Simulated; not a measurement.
# BaEr2CoGa5, PBE: a self-consistent calculation at fixed positions

Program: an electronic-structure code (development build), plane waves with its own PAW datasets. The cell is disordered. It was generated, and needn't be a real material.

## Input

Lengths are in Å, energies in eV and positions fractional. Keys for the starting density, mixing and convergence are left out.

```yaml
crystal:
  lattice:
    - [5.595517, -0.900736, -1.179909]
    - [-0.603317, 5.391459, -0.620544]
    - [0.252173, 0.212364, 6.318208]
  atoms:
    - { symbol: Ba, position: [0.109154, 0.16876, 0.919199] }
    - { symbol: Er, position: [0.796332, 0.283132, 0.307932] }
    - { symbol: Er, position: [0.691695, 0.781758, 0.546577] }
    - { symbol: Co, position: [0.21009, 0.701001, 0.140321] }
    - { symbol: Ga, position: [0.642323, 0.765255, 0.093357] }
    - { symbol: Ga, position: [0.344385, 0.376292, 0.35187] }
    - { symbol: Ga, position: [0.18863, 0.618084, 0.604448] }
    - { symbol: Ga, position: [0.580942, 0.092253, 0.869715] }
    - { symbol: Ga, position: [0.147949, 0.005007, 0.469993] }
kpoints:
  mp_grid: { grid: [3, 4, 3], shift: [0.0, 0.0, 0.5] }
magnetization:
  spin_polarized: false
scf:
  occupations: { method: fermi_dirac }
  lower_state_search: "off"
hamiltonian:
  pseudopotentials: { kind: paw }
  xc: pbe
basis:
  ecutwfc: 420
```

## Result

- Free energy: -54161.0577 eV per cell, -6017.8953 eV per atom (its zero depends on the PAW datasets)
- Energy extrapolated to zero smearing: -54160.4867 eV per cell
- Valence electrons: 136
- k-points at the start of the run: 19
- Spin: not polarised

Electrons near each atom are the smooth valence density's integral over a sphere (radii in Å: Ba 1.40, Er 1.40, Co 1.39, Ga 1.40). The spheres may overlap, only waves up to 11 Å⁻¹ are summed, and the values aren't ionic charges.

| Atom | Electrons |
|---|---|
| Ba 1 | 7.58 |
| Er 2 | 20.14 |
| Er 3 | 20.22 |
| Co 4 | 16.37 |
| Ga 5 | 12.07 |
| Ga 6 | 12.44 |
| Ga 7 | 12.16 |
| Ga 8 | 12.14 |
| Ga 9 | 12.29 |

Long-wave Fourier components of the smooth valence density, as its integral over the cell times exp(-iG·r), in electrons:

| h k l | d, Å | Re | Im |
|---|---|---|---|
| 0 0 1 | 6.181 | -19.2 | -23.5 |
| 1 0 0 | 5.514 | -4.55 | 1.73 |
| 0 1 0 | 5.259 | 3.93 | 13.1 |
| 1 0 -1 | 4.587 | -7.59 | 2.31 |
| 1 -1 0 | 4.412 | -7.38 | 19.0 |
| 0 1 -1 | 4.292 | 13.0 | -16.3 |
| 0 1 1 | 3.770 | -3.35 | 12.2 |
| 1 0 1 | 3.763 | -7.92 | -5.33 |
| 1 -1 -1 | 3.675 | -18.6 | -4.37 |
| 1 -1 1 | 3.513 | -17.4 | 7.29 |
| 1 1 0 | 3.396 | 3.51 | 6.82 |
| 1 1 -1 | 3.273 | 6.82 | 24.8 |
| 0 0 2 | 3.091 | 11.9 | -3.80 |
| 1 0 -2 | 2.955 | 7.14 | 1.92 |

This state isn't known to be the ground state.
